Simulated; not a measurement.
# OSCH4, PBE: a self-consistent calculation at fixed positions

Program: an electronic-structure code (development build), plane waves with its own PAW datasets. The system is an isolated atom, molecule or cluster in a periodic box.

## Input

Lengths are in Å, energies in eV and positions fractional. Keys for the starting density, mixing and convergence are left out.

```yaml
crystal:
  lattice:
    - [11.972113, 0.0, 0.0]
    - [0.0, 11.056518, 0.0]
    - [0.0, 0.0, 10.521069]
  atoms:
    - { symbol: O, position: [0.468028159, 0.595332671, 0.548276472] }
    - { symbol: S, position: [0.365265727, 0.488964503, 0.531314696] }
    - { symbol: C, position: [0.569910674, 0.544255705, 0.511843545] }
    - { symbol: H, position: [0.4093807, 0.395513532, 0.584357572] }
    - { symbol: H, position: [0.565509575, 0.517299247, 0.415642428] }
    - { symbol: H, position: [0.634734273, 0.604486468, 0.531911871] }
    - { symbol: H, position: [0.587807475, 0.465333449, 0.56618515] }
kpoints:
  mp_grid: { grid: [1, 1, 1], shift: [0.0, 0.0, 0.0] }
magnetization:
  spin_polarized: false
scf:
  occupations: { method: gaussian, width: 0.0298 }
  lower_state_search: "off"
hamiltonian:
  pseudopotentials: { kind: paw }
  xc: pbe
basis:
  ecutwfc: 420
```

## Result

- Free energy: -1782.4778 eV per cell, -254.6397 eV per atom (its zero depends on the PAW datasets)
- Energy extrapolated to zero smearing: -1782.4778 eV per cell
- Valence electrons: 20
- k-points at the start of the run: 1
- Spin: not polarised

Electrons near each atom are the smooth valence density's integral over a sphere (radii in Å: O 0.95, S 1.32, C 1.06, H 0.66). The spheres may overlap, only waves up to 11 Å⁻¹ are summed, and the values aren't ionic charges.

| Atom | Electrons |
|---|---|
| O 1 | 5.86 |
| S 2 | 5.81 |
| C 3 | 4.95 |
| H 4 | 0.83 |
| H 5 | 0.93 |
| H 6 | 0.94 |
| H 7 | 0.92 |

Long-wave Fourier components of the smooth valence density, as its integral over the cell times exp(-iG·r), in electrons:

| h k l | d, Å | Re | Im |
|---|---|---|---|
| 1 0 0 | 11.972 | -16.2 | -2.81 |
| 0 1 0 | 11.056 | -17.6 | 3.97 |
| 0 0 1 | 10.521 | -18.3 | 3.69 |
| 1 1 0 | 8.123 | 13.5 | -1.24 |
| 1 -1 0 | 8.123 | 14.8 | 6.27 |
| 1 0 1 | 7.903 | 16.0 | -0.54 |
| 1 0 -1 | 7.903 | 13.7 | 5.45 |
| 0 1 1 | 7.622 | 15.3 | -6.87 |
| 0 1 -1 | 7.622 | 16.8 | -0.66 |
| 1 1 1 | 6.429 | -12.6 | 3.82 |
| 1 1 -1 | 6.429 | -12.1 | -1.13 |
| 1 -1 1 | 6.429 | -15.3 | -3.25 |
| 1 -1 -1 | 6.429 | -11.8 | -8.24 |
| 2 0 0 | 5.986 | 7.98 | 2.85 |

This state isn't known to be the ground state.
